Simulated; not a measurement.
# FeO6HC5, PBE: a self-consistent calculation at fixed positions

Program: an electronic-structure code (development build), plane waves with its own PAW datasets. The system is an isolated atom, molecule or cluster in a periodic box.

## Input

Lengths are in Å, energies in eV and positions fractional. Keys for the starting density, mixing and convergence are left out.

```yaml
crystal:
  lattice:
    - [11.759241, 0.0, 0.0]
    - [0.0, 11.164634, 0.0]
    - [0.0, 0.0, 11.481221]
  atoms:
    - { symbol: Fe, position: [0.500555715, 0.529700902, 0.515398069] }
    - { symbol: O, position: [0.505730892, 0.643527978, 0.633935942] }
    - { symbol: H, position: [0.455810941, 0.629039732, 0.692739521] }
    - { symbol: C, position: [0.370121099, 0.628336975, 0.426378433] }
    - { symbol: O, position: [0.299996038, 0.684026752, 0.380352335] }
    - { symbol: C, position: [0.491659133, 0.387489331, 0.381409952] }
    - { symbol: O, position: [0.49147059, 0.315973248, 0.307260479] }
    - { symbol: C, position: [0.630111939, 0.420792227, 0.607459573] }
    - { symbol: O, position: [0.698162673, 0.373839315, 0.651230032] }
    - { symbol: C, position: [0.370411506, 0.433058725, 0.611679621] }
    - { symbol: O, position: [0.302570996, 0.378923854, 0.662795898] }
    - { symbol: C, position: [0.626161039, 0.61669803, 0.417380246] }
    - { symbol: O, position: [0.700003962, 0.669952752, 0.365571242] }
kpoints:
  mp_grid: { grid: [1, 1, 1], shift: [0.0, 0.0, 0.0] }
magnetization:
  spin_polarized: false
scf:
  occupations: { method: gaussian, width: 0.1512 }
  lower_state_search: "off"
hamiltonian:
  pseudopotentials: { kind: paw }
  xc: pbe
basis:
  ecutwfc: 420
```

## Result

- Free energy: -9145.9705 eV per cell, -703.5362 eV per atom (its zero depends on the PAW datasets)
- Energy extrapolated to zero smearing: -9145.9234 eV per cell
- Valence electrons: 73
- k-points at the start of the run: 1
- Spin: not polarised

Electrons near each atom are the smooth valence density's integral over a sphere (radii in Å: Fe 1.40, O 0.95, H 0.66, C 1.06). The spheres may overlap, only waves up to 11 Å⁻¹ are summed, and the values aren't ionic charges.

| Atom | Electrons |
|---|---|
| Fe 1 | 16.03 |
| O 2 | 5.86 |
| H 3 | 1.23 |
| C 4 | 4.65 |
| O 5 | 5.94 |
| C 6 | 4.60 |
| O 7 | 5.92 |
| C 8 | 5.08 |
| O 9 | 6.10 |
| C 10 | 4.65 |
| O 11 | 5.93 |
| C 12 | 4.41 |
| O 13 | 5.85 |

Long-wave Fourier components of the smooth valence density, as its integral over the cell times exp(-iG·r), in electrons:

| h k l | d, Å | Re | Im |
|---|---|---|---|
| 1 0 0 | 11.759 | -50.0 | -0.47 |
| 0 0 1 | 11.481 | -51.8 | 1.39 |
| 0 1 0 | 11.165 | -50.5 | 4.76 |
| 1 0 1 | 8.215 | 37.2 | 0.05 |
| 1 0 -1 | 8.215 | 36.5 | 0.41 |
| 1 1 0 | 8.097 | 36.6 | -2.52 |
| 1 -1 0 | 8.097 | 36.2 | 2.30 |
| 0 1 1 | 8.004 | 45.4 | -12.8 |
| 0 1 -1 | 8.004 | 30.2 | -1.83 |
| 1 1 1 | 6.617 | -26.7 | 8.24 |
| 1 1 -1 | 6.617 | -32.1 | 1.58 |
| 1 -1 1 | 6.617 | -31.9 | -2.15 |
| 1 -1 -1 | 6.617 | -23.6 | -6.68 |
| 2 0 0 | 5.880 | 11.4 | 0.79 |

This state isn't known to be the ground state.
